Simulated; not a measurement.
# Te4Cu2Y2, r2SCAN: a self-consistent calculation at fixed positions

Program: an electronic-structure code (development build), plane waves with its own PAW datasets. The cell is a known structure type with other elements put in, at an estimated volume. It was generated, and needn't be a real material.

## Input

Lengths are in Å, energies in eV and positions fractional. Keys for the starting density, mixing and convergence are left out.

```yaml
crystal:
  lattice:
    - [2.948883, 2.980718, 0.0]
    - [2.948883, -2.980718, 0.0]
    - [0.0, 0.0, -10.807465]
  atoms:
    - { symbol: Te, position: [0.25, 0.25, 0.0] }
    - { symbol: Te, position: [0.75, 0.75, 0.0] }
    - { symbol: Cu, position: [0.25, 0.25, 0.5] }
    - { symbol: Cu, position: [0.75, 0.75, 0.5] }
    - { symbol: "Y", position: [0.25, 0.75, 0.76584] }
    - { symbol: "Y", position: [0.75, 0.25, 0.23416] }
    - { symbol: Te, position: [0.25, 0.75, 0.3414] }
    - { symbol: Te, position: [0.75, 0.25, 0.6586] }
kpoints:
  mp_grid: { grid: [4, 4, 2], shift: [0.0, 0.0, 0.5] }
magnetization:
  spin_polarized: false
scf:
  occupations: { method: fermi_dirac }
  lower_state_search: "off"
hamiltonian:
  pseudopotentials: { kind: paw }
  xc: r2scan
basis:
  ecutwfc: 500
```

## Result

- Free energy: -48965.4850 eV per cell, -6120.6856 eV per atom (its zero depends on the PAW datasets)
- Energy extrapolated to zero smearing: -48965.3983 eV per cell
- Valence electrons: 124
- k-points at the start of the run: 7
- Spin: not polarised

Electrons near each atom are the smooth valence density's integral over a sphere (radii in Å: Te 1.40, Cu 1.40, Y 1.40). The spheres may overlap, only waves up to 11 Å⁻¹ are summed, and the values aren't ionic charges.

| Atom | Electrons |
|---|---|
| Te 1 | 14.20 |
| Te 2 | 14.20 |
| Cu 3 | 18.45 |
| Cu 4 | 18.45 |
| Y 5 | 8.81 |
| Y 6 | 8.81 |
| Te 7 | 14.29 |
| Te 8 | 14.29 |

Long-wave Fourier components of the smooth valence density, as the integral over the cell of the density times exp(-iG·r), in electrons:

| h k l | d, Å | Re | Im |
|---|---|---|---|
| 0 0 1 | 10.807 | -21.1 | 0.00 |
| 0 0 2 | 5.404 | 34.0 | 0.00 |
| 1 0 1 | 3.909 | -5.81 | 0.00 |
| 1 0 -1 | 3.909 | 5.81 | 0.00 |
| 0 1 1 | 3.909 | 5.81 | 0.00 |
| 0 1 -1 | 3.909 | -5.81 | 0.00 |
| 0 0 3 | 3.603 | 7.88 | 0.00 |
| 1 0 2 | 3.312 | 20.9 | 0.00 |
| 1 0 -2 | 3.312 | -20.9 | 0.00 |
| 0 1 2 | 3.312 | -20.9 | 0.00 |
| 0 1 -2 | 3.312 | 20.9 | 0.00 |
| 1 -1 0 | 2.981 | 18.9 | 0.00 |
| 1 1 0 | 2.949 | -18.9 | 0.00 |
| 1 -1 1 | 2.873 | -1.66 | 0.00 |

This state isn't known to be the ground state.
